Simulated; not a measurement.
# Na2B, PBE: a self-consistent calculation at fixed positions

Program: an electronic-structure code (development build), plane waves with its own PAW datasets. The cell is a known structure type with other elements put in, then strained and with its atoms displaced. It was generated, and needn't be a real material.

## Input

Lengths are in Å, energies in eV and positions fractional. Keys for the starting density, mixing and convergence are left out.

```yaml
crystal:
  lattice:
    - [-0.006329, 3.000793, 2.976502]
    - [2.967589, 0.009116, 2.961056]
    - [2.983868, 3.001627, -0.007163]
  atoms:
    - { symbol: Na, position: [0.203804, 0.32697, 0.237731] }
    - { symbol: Na, position: [0.776218, 0.751827, 0.745067] }
    - { symbol: B, position: [0.003383, 0.030203, 0.957495] }
kpoints:
  mp_grid: { grid: [5, 5, 5], shift: [0.0, 0.5, 0.0] }
magnetization:
  spin_polarized: false
scf:
  occupations: { method: fermi_dirac }
  lower_state_search: "off"
hamiltonian:
  pseudopotentials: { kind: paw }
  xc: pbe
basis:
  ecutwfc: 420
```

## Result

- Free energy: -3124.8824 eV per cell, -1041.6275 eV per atom (its zero depends on the PAW datasets)
- Energy extrapolated to zero smearing: -3124.8426 eV per cell
- Valence electrons: 21
- k-points at the start of the run: 63
- Spin: not polarised

Electrons near each atom are the smooth valence density's integral over a sphere (radii in Å: Na 1.40, B 1.15). The spheres may overlap, only waves up to 11 Å⁻¹ are summed, and the values aren't ionic charges.

| Atom | Electrons |
|---|---|
| Na 1 | 8.51 |
| Na 2 | 8.50 |
| B 3 | 2.31 |

Long-wave Fourier components of the smooth valence density, as its integral over the cell times exp(-iG·r), in electrons:

| h k l | d, Å | Re | Im |
|---|---|---|---|
| 0 0 1 | 3.453 | 1.91 | 0.47 |
| 1 0 0 | 3.452 | 4.80 | 0.16 |
| 1 1 1 | 3.442 | 1.44 | 0.13 |
| 0 1 0 | 3.428 | -1.56 | 0.50 |
| 1 0 1 | 2.997 | -11.5 | -1.18 |
| 0 1 1 | 2.979 | -11.4 | 2.59 |
| 1 1 0 | 2.972 | -11.7 | 2.16 |
| 1 1 2 | 2.116 | 11.5 | -0.68 |
| 2 1 1 | 2.113 | 11.2 | -0.70 |
| 1 0 -1 | 2.112 | 11.3 | -0.06 |
| 1 -1 0 | 2.109 | 9.90 | 3.10 |
| 0 1 -1 | 2.107 | 10.6 | -3.38 |
| 1 2 1 | 2.096 | 10.4 | -4.02 |
| 2 1 2 | 1.806 | 2.78 | 0.04 |

This state isn't known to be the ground state.
